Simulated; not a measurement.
# Cu2Al2Br8, PBE: a self-consistent calculation at fixed positions

Program: an electronic-structure code (development build), plane waves with its own PAW datasets. The cell matches entry 4322712 of the Crystallography Open Database, at 0.998 times its volume per atom.

## Input

Lengths are in Å, energies in eV and positions fractional. Keys for the starting density, mixing and convergence are left out.

```yaml
crystal:
  lattice:
    - [5.727584, 0.0, 0.0]
    - [0.0, 5.727584, 0.0]
    - [0.0, 0.0, 10.596246]
  atoms:
    - { symbol: Cu, position: [0.5, 0.5, 0.5] }
    - { symbol: Cu, position: [0.5, 0.5, 0.0] }
    - { symbol: Al, position: [0.5, 0.0, 0.25] }
    - { symbol: Al, position: [0.0, 0.5, 0.75] }
    - { symbol: Br, position: [0.74091, 0.22883, 0.37257] }
    - { symbol: Br, position: [0.22883, 0.25909, 0.62743] }
    - { symbol: Br, position: [0.25909, 0.77117, 0.37257] }
    - { symbol: Br, position: [0.77117, 0.74091, 0.62743] }
    - { symbol: Br, position: [0.74091, 0.77117, 0.12743] }
    - { symbol: Br, position: [0.22883, 0.74091, 0.87257] }
    - { symbol: Br, position: [0.25909, 0.22883, 0.12743] }
    - { symbol: Br, position: [0.77117, 0.25909, 0.87257] }
kpoints:
  mp_grid: { grid: [3, 3, 2], shift: [0.5, 0.5, 0.5] }
magnetization:
  spin_polarized: false
scf:
  occupations: { method: fermi_dirac }
  lower_state_search: "off"
hamiltonian:
  pseudopotentials: { kind: paw }
  xc: pbe
basis:
  ecutwfc: 420
```

## Result

- Free energy: -36600.9407 eV per cell, -3050.0784 eV per atom (its zero depends on the PAW datasets)
- Energy extrapolated to zero smearing: -36600.9407 eV per cell
- Valence electrons: 100
- k-points at the start of the run: 3
- Spin: not polarised

Electrons near each atom are the smooth valence density's integral over a sphere (radii in Å: Cu 1.40, Al 1.40, Br 1.40). The spheres may overlap, only waves up to 11 Å⁻¹ are summed, and the values aren't ionic charges.

| Atom | Electrons |
|---|---|
| Cu 1 | 18.41 |
| Cu 2 | 18.41 |
| Al 3 | 2.49 |
| Al 4 | 2.49 |
| Br 5 | 6.16 |
| Br 6 | 6.16 |
| Br 7 | 6.16 |
| Br 8 | 6.16 |
| Br 9 | 6.16 |
| Br 10 | 6.16 |
| Br 11 | 6.16 |
| Br 12 | 6.16 |

Long-wave Fourier components of the smooth valence density, as its integral over the cell times exp(-iG·r), in electrons:

| h k l | d, Å | Re | Im |
|---|---|---|---|
| 0 1 0 | 5.728 | -33.2 | 0.00 |
| 1 0 0 | 5.728 | -33.2 | 0.00 |
| 0 0 2 | 5.298 | 29.8 | 0.00 |
| 0 1 1 | 5.039 | 0.00 | -5.80 |
| 0 1 -1 | 5.039 | 0.00 | 5.80 |
| 1 0 1 | 5.039 | 0.00 | 5.80 |
| 1 0 -1 | 5.039 | 0.00 | -5.80 |
| 1 1 0 | 4.050 | 30.1 | 0.00 |
| 1 -1 0 | 4.050 | 30.1 | 0.00 |
| 0 1 2 | 3.889 | -32.0 | 0.00 |
| 0 1 -2 | 3.889 | -32.0 | 0.00 |
| 1 0 2 | 3.889 | -32.0 | 0.00 |
| 1 0 -2 | 3.889 | -32.0 | 0.00 |
| 1 1 2 | 3.218 | 31.2 | 25.5 |

This state isn't known to be the ground state.
